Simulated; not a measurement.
# Ni4Y2, PBE: a self-consistent calculation at fixed positions

Program: an electronic-structure code (development build), plane waves with its own PAW datasets. The cell is strained, with displaced atoms. It was generated, and needn't be a real material.

## Input

Lengths are in Å, energies in eV and positions fractional. Keys for the starting density, mixing and convergence are left out.

```yaml
crystal:
  lattice:
    - [-0.019676, 3.488881, 3.541599]
    - [3.477596, 0.019342, 3.502581]
    - [3.501353, 3.47362, -0.004415]
  atoms:
    - { symbol: Ni, position: [0.663788, 0.606155, 0.609877] }
    - { symbol: Ni, position: [0.16241, 0.614233, 0.659557] }
    - { symbol: Ni, position: [0.636987, 0.637775, 0.130244] }
    - { symbol: Ni, position: [0.599796, 0.173209, 0.631957] }
    - { symbol: "Y", position: [0.014895, 0.004511, 0.967345] }
    - { symbol: "Y", position: [0.233998, 0.214108, 0.25556] }
kpoints:
  mp_grid: { grid: [5, 5, 5], shift: [0.5, 0.0, 0.0] }
magnetization:
  spin_polarized: false
scf:
  occupations: { method: fermi_dirac }
  lower_state_search: "off"
hamiltonian:
  pseudopotentials: { kind: paw }
  xc: pbe
basis:
  ecutwfc: 420
```

## Result

- Free energy: -31057.5080 eV per cell, -5176.2513 eV per atom (its zero depends on the PAW datasets)
- Energy extrapolated to zero smearing: -31057.4563 eV per cell
- Valence electrons: 94
- k-points at the start of the run: 63
- Spin: not polarised

Electrons near each atom are the smooth valence density's integral over a sphere (radii in Å: Ni 1.38, Y 1.40). The spheres may overlap, only waves up to 11 Å⁻¹ are summed, and the values aren't ionic charges.

| Atom | Electrons |
|---|---|
| Ni 1 | 17.98 |
| Ni 2 | 18.09 |
| Ni 3 | 17.97 |
| Ni 4 | 18.09 |
| Y 5 | 9.19 |
| Y 6 | 9.28 |

Long-wave Fourier components of the smooth valence density, as its integral over the cell times exp(-iG·r), in electrons:

| h k l | d, Å | Re | Im |
|---|---|---|---|
| 1 0 0 | 4.068 | -14.5 | 13.0 |
| 0 0 1 | 4.044 | -13.3 | 17.2 |
| 1 1 1 | 4.038 | -23.3 | -5.33 |
| 0 1 0 | 4.008 | -17.8 | 10.6 |
| 1 1 0 | 3.524 | 0.70 | -2.84 |
| 0 1 1 | 3.499 | 7.54 | -0.54 |
| 1 0 1 | 3.471 | 7.40 | -1.01 |
| 1 0 -1 | 2.498 | 7.08 | -1.56 |
| 2 1 1 | 2.485 | 10.2 | 8.42 |
| 1 2 1 | 2.468 | 8.01 | -0.15 |
| 1 1 2 | 2.466 | 5.61 | -5.64 |
| 1 -1 0 | 2.463 | 9.08 | -6.82 |
| 0 1 -1 | 2.461 | 7.75 | 7.51 |
| 2 1 0 | 2.134 | 23.8 | 8.75 |

This state isn't known to be the ground state.
